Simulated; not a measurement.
# F6CuSn, PBE with spin-orbit coupling: a self-consistent calculation at fixed positions

Program: an electronic-structure code (development build), plane waves with its own PAW datasets. The cell matches entry 1537437 of the Crystallography Open Database, at 1.030 times its volume per atom.

## Input

Lengths are in Å, energies in eV and positions fractional. Keys for the starting density, mixing and convergence are left out.

```yaml
crystal:
  lattice:
    - [2.590274, 4.486486, 0.0]
    - [-2.590274, 4.486486, 0.0]
    - [-2.590274, 1.495492, 4.652062]
  atoms:
    - { symbol: F, position: [0.421, 0.56, 0.249] }
    - { symbol: F, position: [0.019, 0.172, 0.249] }
    - { symbol: F, position: [0.809, 0.77, 0.249] }
    - { symbol: F, position: [0.579, 0.44, 0.751] }
    - { symbol: F, position: [0.981, 0.828, 0.751] }
    - { symbol: F, position: [0.191, 0.23, 0.751] }
    - { symbol: Cu, position: [0.5, 0.0, 0.5] }
    - { symbol: Sn, position: [0.0, 0.0, 0.0] }
kpoints:
  mp_grid: { grid: [4, 5, 4], shift: [0.0, 0.5, 0.0] }
magnetization:
  noncollinear: true
  spin_orbit: true
scf:
  occupations: { method: gaussian, width: 0.0111 }
hamiltonian:
  pseudopotentials: { kind: paw_fr }
  xc: pbe
basis:
  ecutwfc: 420
```

## Result

- Free energy: -17499.9238 eV per cell, -2187.4905 eV per atom (its zero depends on the PAW datasets)
- Energy extrapolated to zero smearing: -17499.9221 eV per cell
- Valence electrons: 75
- k-points at the start of the run: 42
- Spin: spinor wavefunctions, with every site's spin moment under 0.01 μB

Electrons near each atom are the smooth valence density's integral over a sphere (radii in Å: F 0.96, Cu 1.40, Sn 1.40). The spheres may overlap, only waves up to 11 Å⁻¹ are summed, and the values aren't ionic charges.

| Atom | Electrons |
|---|---|
| F 1 | 6.68 |
| F 2 | 6.68 |
| F 3 | 6.68 |
| F 4 | 6.68 |
| F 5 | 6.68 |
| F 6 | 6.68 |
| Cu 7 | 17.60 |
| Sn 8 | 12.88 |

Long-wave Fourier components of the smooth valence density, as its integral over the cell times exp(-iG·r), in electrons:

| h k l | d, Å | Re | Im |
|---|---|---|---|
| 0 0 1 | 4.652 | -5.77 | 0.00 |
| 0 1 1 | 4.271 | -0.13 | 0.00 |
| 1 1 0 | 4.271 | -0.13 | 0.00 |
| 1 0 0 | 4.271 | -0.13 | 0.00 |
| 1 1 1 | 3.774 | 20.8 | 0.00 |
| 1 0 -1 | 3.774 | 20.8 | 0.00 |
| 0 1 0 | 3.774 | 20.8 | 0.00 |
| 0 1 2 | 2.754 | 24.8 | 0.00 |
| 1 0 1 | 2.754 | 24.8 | 0.00 |
| 1 1 -1 | 2.754 | 24.8 | 0.00 |
| 1 2 1 | 2.590 | 7.26 | 0.00 |
| 1 -1 -1 | 2.590 | 7.26 | 0.00 |
| 2 1 0 | 2.590 | 7.26 | 0.00 |
| 0 1 -1 | 2.370 | -10.8 | 0.00 |

A later search on this cell and these settings reached a state 26 meV per atom lower, so the state above isn't the ground state.
